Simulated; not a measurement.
# Rb2BeCrF6, BLYP: a self-consistent calculation at fixed positions

Program: an electronic-structure code (development build), plane waves with its own PAW datasets. The cell is a known structure type with other elements put in, at an estimated volume. It was generated, and needn't be a real material.

## Input

Lengths are in Å, energies in eV and positions fractional. Keys for the starting density, mixing and convergence are left out.

```yaml
crystal:
  lattice:
    - [0.0, 4.156978, 4.156978]
    - [4.156978, 0.0, 4.156978]
    - [4.156978, 4.156978, 0.0]
  atoms:
    - { symbol: Rb, position: [0.25, 0.25, 0.25] }
    - { symbol: Rb, position: [0.75, 0.75, 0.75] }
    - { symbol: Be, position: [0.5, 0.5, 0.5] }
    - { symbol: Cr, position: [0.0, 0.0, 0.0] }
    - { symbol: F, position: [0.77, 0.23, 0.23] }
    - { symbol: F, position: [0.23, 0.77, 0.23] }
    - { symbol: F, position: [0.23, 0.77, 0.77] }
    - { symbol: F, position: [0.77, 0.23, 0.77] }
    - { symbol: F, position: [0.23, 0.23, 0.77] }
    - { symbol: F, position: [0.77, 0.77, 0.23] }
kpoints:
  mp_grid: { grid: [4, 4, 4], shift: [0.0, 0.0, 0.0] }
magnetization:
  spin_polarized: false
scf:
  occupations: { method: cold, width: 0.0589 }
  lower_state_search: "off"
hamiltonian:
  pseudopotentials: { kind: paw }
  xc: blyp
basis:
  ecutwfc: 420
```

## Result

- Free energy: -14907.0687 eV per cell, -1490.7069 eV per atom (its zero depends on the PAW datasets)
- Energy extrapolated to zero smearing: -14907.0591 eV per cell
- Valence electrons: 76
- k-points at the start of the run: 8
- Spin: not polarised

Electrons near each atom are the smooth valence density's integral over a sphere (radii in Å: Rb 1.40, Be 1.31, Cr 1.40, F 0.96). The spheres may overlap, only waves up to 11 Å⁻¹ are summed, and the values aren't ionic charges.

| Atom | Electrons |
|---|---|
| Rb 1 | 7.49 |
| Rb 2 | 7.49 |
| Be 3 | 1.02 |
| Cr 4 | 14.46 |
| F 5 | 6.72 |
| F 6 | 6.72 |
| F 7 | 6.72 |
| F 8 | 6.72 |
| F 9 | 6.72 |
| F 10 | 6.72 |

Long-wave Fourier components of the smooth valence density, as its integral over the cell times exp(-iG·r), in electrons:

| h k l | d, Å | Re | Im |
|---|---|---|---|
| 0 0 1 | 4.800 | 15.5 | 0.00 |
| 0 1 0 | 4.800 | 15.5 | 0.00 |
| 1 0 0 | 4.800 | 15.5 | 0.00 |
| 1 1 1 | 4.800 | 15.5 | 0.00 |
| 0 1 1 | 4.157 | 13.0 | 0.00 |
| 1 0 1 | 4.157 | 13.0 | 0.00 |
| 1 1 0 | 4.157 | 13.0 | 0.00 |
| 0 1 -1 | 2.939 | 7.40 | 0.00 |
| 1 0 -1 | 2.939 | 7.40 | 0.00 |
| 1 1 2 | 2.939 | 7.40 | 0.00 |
| 1 2 1 | 2.939 | 7.40 | 0.00 |
| 1 -1 0 | 2.939 | 7.40 | 0.00 |
| 2 1 1 | 2.939 | 7.40 | 0.00 |
| 0 1 2 | 2.507 | 6.95 | 0.00 |

This state isn't known to be the ground state.
